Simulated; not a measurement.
# La6Mg6Tl6, a composed functional: a self-consistent calculation at fixed positions

Program: an electronic-structure code (development build), plane waves with its own PAW datasets. The cell is strained, with displaced atoms. It was generated, and needn't be a real material.

## Input

Lengths are in Å, energies in eV and positions fractional. Keys for the starting density, mixing and convergence are left out.

```yaml
crystal:
  lattice:
    - [7.954945, -0.040284, -0.082383]
    - [-4.062745, 6.936842, 4.898848]
    - [3.961975, -6.986827, 4.887245]
  atoms:
    - { symbol: La, position: [0.415842, 0.004787, 0.004601] }
    - { symbol: La, position: [0.431589, 0.50261, 0.493351] }
    - { symbol: La, position: [0.577528, 0.787537, 0.214479] }
    - { symbol: La, position: [0.58206, 0.286914, 0.711251] }
    - { symbol: La, position: [0.995066, 0.707054, 0.287296] }
    - { symbol: La, position: [0.006068, 0.212419, 0.78666] }
    - { symbol: Mg, position: [0.75437, 0.249137, 0.2577] }
    - { symbol: Mg, position: [0.759728, 0.750124, 0.747519] }
    - { symbol: Mg, position: [0.249745, 0.374904, 0.126153] }
    - { symbol: Mg, position: [0.253045, 0.878118, 0.612357] }
    - { symbol: Mg, position: [0.9949, 0.12194, 0.372081] }
    - { symbol: Mg, position: [0.012621, 0.624762, 0.862703] }
    - { symbol: Tl, position: [0.996588, 0.000834, 0.998521] }
    - { symbol: Tl, position: [0.993888, 0.499094, 0.507394] }
    - { symbol: Tl, position: [0.668347, 0.413957, 0.079341] }
    - { symbol: Tl, position: [0.660674, 0.924258, 0.593861] }
    - { symbol: Tl, position: [0.329817, 0.08321, 0.420567] }
    - { symbol: Tl, position: [0.328448, 0.580483, 0.911864] }
kpoints:
  mp_grid: { grid: [3, 3, 3], shift: [0.5, 0.5, 0.5] }
magnetization:
  spin_polarized: false
scf:
  occupations: { method: fermi_dirac, width: 0.0287 }
  lower_state_search: "off"
hamiltonian:
  pseudopotentials: { kind: paw }
  xc: { exchange: pbe, correlation: pbe }
basis:
  ecutwfc: 420
```

## Result

- Free energy: -117714.8624 eV per cell, -6539.7146 eV per atom (its zero depends on the PAW datasets)
- Energy extrapolated to zero smearing: -117714.8578 eV per cell
- Valence electrons: 204
- k-points at the start of the run: 14
- Spin: not polarised

Electrons near each atom are the smooth valence density's integral over a sphere (radii in Å: La 1.40, Mg 1.40, Tl 1.40). The spheres may overlap, only waves up to 11 Å⁻¹ are summed, and the values aren't ionic charges.

| Atom | Electrons |
|---|---|
| La 1 | 8.14 |
| La 2 | 8.14 |
| La 3 | 8.14 |
| La 4 | 8.16 |
| La 5 | 8.14 |
| La 6 | 8.15 |
| Mg 7 | 8.83 |
| Mg 8 | 8.83 |
| Mg 9 | 8.83 |
| Mg 10 | 8.85 |
| Mg 11 | 8.83 |
| Mg 12 | 8.84 |
| Tl 13 | 11.39 |
| Tl 14 | 11.40 |
| Tl 15 | 11.43 |
| Tl 16 | 11.43 |
| Tl 17 | 11.43 |
| Tl 18 | 11.42 |

Long-wave Fourier components of the smooth valence density, as its integral over the cell times exp(-iG·r), in electrons:

| h k l | d, Å | Re | Im |
|---|---|---|---|
| 0 0 1 | 8.037 | -1.52 | 1.24 |
| 0 1 0 | 7.959 | 0.31 | -1.21 |
| 0 1 -1 | 6.941 | 4.25 | -0.15 |
| 1 -1 1 | 6.932 | 6.00 | -0.34 |
| 1 0 0 | 6.871 | 5.61 | 0.07 |
| 1 -1 0 | 6.235 | -1.26 | -0.56 |
| 1 0 1 | 6.110 | 0.69 | -0.06 |
| 0 1 1 | 4.892 | -28.1 | -1.05 |
| 1 -2 1 | 4.642 | 1.63 | 0.92 |
| 1 0 -1 | 4.635 | 0.31 | -1.63 |
| 1 -1 2 | 4.619 | -1.31 | -1.92 |
| 1 1 0 | 4.554 | 0.21 | 0.13 |
| 0 1 -2 | 4.200 | 1.04 | -0.20 |
| 0 2 -1 | 4.167 | -0.80 | -0.31 |

This state isn't known to be the ground state.
